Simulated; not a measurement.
# ReHgK2Se4, r2SCAN with spin-orbit coupling: a self-consistent calculation at fixed positions

Program: an electronic-structure code (development build), plane waves with its own PAW datasets. The cell is a known structure type with other elements put in, at an estimated volume. It was generated, and needn't be a real material.

## Input

Lengths are in Å, energies in eV and positions fractional. Keys for the starting density, mixing and convergence are left out.

```yaml
crystal:
  lattice:
    - [-3.965066, 3.965066, 3.415429]
    - [3.965066, -3.965066, 3.415429]
    - [3.965066, 3.965066, -3.415429]
  atoms:
    - { symbol: Re, position: [0.5, 0.5, 0.0], spin: 2, spin_axis: [-0.6039, 0.6039, 0.52019] }
    - { symbol: Hg, position: [0.0, 0.0, 0.0] }
    - { symbol: K, position: [0.5, 0.0, 0.5] }
    - { symbol: K, position: [0.0, 0.5, 0.5] }
    - { symbol: Se, position: [0.5641, 0.5641, 0.6556] }
    - { symbol: Se, position: [0.4359, 0.0915, 0.0] }
    - { symbol: Se, position: [0.9085, 0.9085, 0.3444] }
    - { symbol: Se, position: [0.0915, 0.4359, 0.0] }
kpoints:
  mp_grid: { grid: [4, 4, 3], shift: [0.5, 0.5, 0.0] }
magnetization:
  noncollinear: true
  spin_orbit: true
scf:
  occupations: { method: gaussian, width: 0.0109 }
hamiltonian:
  pseudopotentials: { kind: paw_fr }
  xc: r2scan
basis:
  ecutwfc: 500
```

## Result

- Free energy: -49646.7683 eV per cell, -6205.8460 eV per atom (its zero depends on the PAW datasets)
- Energy extrapolated to zero smearing: -49646.7683 eV per cell
- Valence electrons: 117
- k-points at the start of the run: 48
- Spin: spinor wavefunctions
- Total spin moment of the cell: about (-0.9, 0.9, 0.7) μB

Electrons near each atom are the smooth valence density's integral over a sphere (radii in Å: Re 1.40, Hg 1.40, K 1.40, Se 1.40). The spheres may overlap, only waves up to 11 Å⁻¹ are summed, and the values aren't ionic charges. The spin moments are the program's own, under a smooth weight round each atom that overlaps its neighbours', so an atom can show some of a neighbour's spin and they needn't add up to the total.

| Atom | Electrons | Spin moment (x, y, z), μB |
|---|---|---|
| Re 1 | 13.39 | -0.51, 0.51, 0.43 |
| Hg 2 | 18.66 | 0.00, 0.00, 0.00 |
| K 3 | 7.82 | 0.00, 0.00, 0.00 |
| K 4 | 7.82 | 0.00, 0.00, 0.00 |
| Se 5 | 15.07 | -0.02, 0.02, 0.02 |
| Se 6 | 15.07 | -0.02, 0.02, 0.01 |
| Se 7 | 15.07 | -0.02, 0.02, 0.02 |
| Se 8 | 15.07 | -0.02, 0.02, 0.02 |

Long-wave Fourier components of the smooth valence density, as its integral over the cell times exp(-iG·r), in electrons:

| h k l | d, Å | Re | Im |
|---|---|---|---|
| 1 -1 0 | 5.607 | 27.5 | 0.00 |
| 0 0 1 | 5.607 | 27.5 | 0.00 |
| 0 1 0 | 5.176 | 2.62 | 0.00 |
| 0 1 -1 | 5.176 | 2.62 | 0.00 |
| 1 0 0 | 5.176 | 2.62 | 0.00 |
| 1 0 -1 | 5.176 | 2.62 | 0.00 |
| 1 -1 -1 | 3.965 | 9.38 | 0.00 |
| 1 -1 1 | 3.965 | 9.38 | 0.00 |
| 1 1 -1 | 3.415 | -12.3 | 0.00 |
| 0 1 1 | 3.147 | 5.45 | -32.8 |
| 0 1 -2 | 3.147 | 5.45 | -32.8 |
| 1 0 1 | 3.147 | 5.45 | -32.8 |
| 1 0 -2 | 3.147 | 5.45 | -32.8 |
| 1 -2 0 | 3.147 | 5.45 | -32.8 |

This state isn't known to be the ground state.
